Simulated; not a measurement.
# Pt4ZrP, PBE: a self-consistent calculation at fixed positions

Program: an electronic-structure code (development build), plane waves with its own PAW datasets. The cell is a known structure type with other elements put in, then strained and with its atoms displaced. It was generated, and needn't be a real material.

## Input

Lengths are in Å, energies in eV and positions fractional. Keys for the starting density, mixing and convergence are left out.

```yaml
crystal:
  lattice:
    - [-0.078909, 3.751214, 3.726018]
    - [3.501904, 0.028063, 3.619045]
    - [3.558369, 3.700706, -0.028401]
  atoms:
    - { symbol: Pt, position: [0.647188, 0.57929, 0.715235] }
    - { symbol: Pt, position: [0.136836, 0.683181, 0.603994] }
    - { symbol: Pt, position: [0.616133, 0.661526, 0.10068] }
    - { symbol: Pt, position: [0.611706, 0.11073, 0.651525] }
    - { symbol: Zr, position: [0.986777, 0.972226, 0.089012] }
    - { symbol: P, position: [0.284867, 0.231286, 0.270806] }
kpoints:
  mp_grid: { grid: [4, 4, 4], shift: [0.5, 0.5, 0.0] }
magnetization:
  spin_polarized: false
scf:
  occupations: { method: gaussian, width: 0.07 }
  lower_state_search: "off"
hamiltonian:
  pseudopotentials: { kind: paw }
  xc: pbe
basis:
  ecutwfc: 420
```

## Result

- Free energy: -55029.5863 eV per cell, -9171.5977 eV per atom (its zero depends on the PAW datasets)
- Energy extrapolated to zero smearing: -55029.5785 eV per cell
- Valence electrons: 89
- k-points at the start of the run: 32
- Spin: not polarised

Electrons near each atom are the smooth valence density's integral over a sphere (radii in Å: Pt 1.40, Zr 1.40, P 1.39). The spheres may overlap, only waves up to 11 Å⁻¹ are summed, and the values aren't ionic charges.

| Atom | Electrons |
|---|---|
| Pt 1 | 17.72 |
| Pt 2 | 17.32 |
| Pt 3 | 17.84 |
| Pt 4 | 17.51 |
| Zr 5 | 9.98 |
| P 6 | 4.24 |

Long-wave Fourier components of the smooth valence density, as its integral over the cell times exp(-iG·r), in electrons:

| h k l | d, Å | Re | Im |
|---|---|---|---|
| 1 0 0 | 4.311 | -12.8 | 16.6 |
| 0 0 1 | 4.234 | -4.41 | 17.7 |
| 1 1 1 | 4.186 | -10.6 | -20.2 |
| 0 1 0 | 4.146 | -6.10 | 20.3 |
| 1 0 1 | 3.711 | -8.70 | 0.30 |
| 1 1 0 | 3.684 | 7.40 | 1.07 |
| 0 1 1 | 3.568 | -0.34 | -1.88 |
| 2 1 1 | 2.643 | 7.90 | 8.22 |
| 1 0 -1 | 2.612 | 4.07 | 11.9 |
| 0 1 -1 | 2.587 | 1.28 | 7.20 |
| 1 -1 0 | 2.579 | 4.90 | -4.59 |
| 1 1 2 | 2.565 | 8.00 | -0.59 |
| 1 2 1 | 2.517 | 3.50 | -8.22 |
| 2 1 0 | 2.254 | 19.0 | 7.62 |

This state isn't known to be the ground state.
